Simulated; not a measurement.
# Ag2Pt6Lu3Zn3, r2SCAN: a self-consistent calculation at fixed positions

Program: an electronic-structure code (development build), plane waves with its own PAW datasets. The cell is a stack of two films. It was generated, and needn't be a real material.

## Input

Lengths are in Å, energies in eV and positions fractional. Keys for the starting density, mixing and convergence are left out.

```yaml
crystal:
  lattice:
    - [3.607306, 0.003729, -0.000426]
    - [0.003729, 3.590739, 0.012943]
    - [-0.002195, 0.066656, 18.519876]
  atoms:
    - { symbol: Ag, position: [0.773224, 0.240304, 0.155199] }
    - { symbol: Ag, position: [0.749995, 0.237065, 0.393832] }
    - { symbol: Pt, position: [0.309552, 0.279255, 0.046732] }
    - { symbol: Pt, position: [0.221069, 0.254859, 0.277759] }
    - { symbol: Pt, position: [0.237669, 0.793138, 0.173035] }
    - { symbol: Pt, position: [0.338127, 0.752045, 0.403055] }
    - { symbol: Pt, position: [0.753141, 0.752911, 0.04663] }
    - { symbol: Pt, position: [0.772575, 0.740161, 0.282556] }
    - { symbol: Lu, position: [0.194081, 0.988247, 0.522944] }
    - { symbol: Lu, position: [0.18154, 0.049133, 0.690048] }
    - { symbol: Lu, position: [0.166941, 0.00685, 0.847475] }
    - { symbol: Zn, position: [0.687382, 0.552074, 0.61314] }
    - { symbol: Zn, position: [0.667939, 0.517936, 0.754318] }
    - { symbol: Zn, position: [0.673407, 0.463356, 0.944691] }
kpoints:
  mp_grid: { grid: [5, 5, 1], shift: [0.5, 0.0, 0.0] }
magnetization:
  spin_polarized: false
scf:
  occupations: { method: fermi_dirac }
  lower_state_search: "off"
hamiltonian:
  pseudopotentials: { kind: paw }
  xc: r2scan
basis:
  ecutwfc: 500
```

## Result

- Free energy: -144633.0661 eV per cell, -10330.9333 eV per atom (its zero depends on the PAW datasets)
- Energy extrapolated to zero smearing: -144632.9200 eV per cell
- Valence electrons: 257
- k-points at the start of the run: 13
- Spin: not polarised

Electrons near each atom are the smooth valence density's integral over a sphere (radii in Å: Ag 1.40, Pt 1.40, Lu 1.40, Zn 1.40). The spheres may overlap, only waves up to 11 Å⁻¹ are summed, and the values aren't ionic charges.

| Atom | Electrons |
|---|---|
| Ag 1 | 18.72 |
| Ag 2 | 18.72 |
| Pt 3 | 17.44 |
| Pt 4 | 17.46 |
| Pt 5 | 17.39 |
| Pt 6 | 17.46 |
| Pt 7 | 17.55 |
| Pt 8 | 17.46 |
| Lu 9 | 23.03 |
| Lu 10 | 23.02 |
| Lu 11 | 22.83 |
| Zn 12 | 11.45 |
| Zn 13 | 11.50 |
| Zn 14 | 11.78 |

Long-wave Fourier components of the smooth valence density, as its integral over the cell times exp(-iG·r), in electrons:

| h k l | d, Å | Re | Im |
|---|---|---|---|
| 0 0 1 | 18.520 | -0.07 | -27.8 |
| 0 0 2 | 9.260 | -13.0 | -7.58 |
| 0 0 3 | 6.173 | 4.75 | -17.0 |
| 0 0 4 | 4.630 | -4.48 | -3.28 |
| 0 0 5 | 3.704 | -2.83 | -12.7 |
| 1 0 0 | 3.607 | 7.40 | -20.5 |
| 0 1 0 | 3.591 | 30.8 | -6.54 |
| 1 0 -1 | 3.541 | -21.9 | 9.95 |
| 1 0 1 | 3.541 | 15.4 | 22.0 |
| 0 1 1 | 3.530 | -16.1 | 8.20 |
| 0 1 -1 | 3.520 | -18.0 | -19.5 |
| 1 0 -2 | 3.361 | -12.5 | 5.63 |
| 1 0 2 | 3.361 | -12.3 | 0.10 |
| 0 1 2 | 3.356 | -3.21 | 4.30 |

This state isn't known to be the ground state.
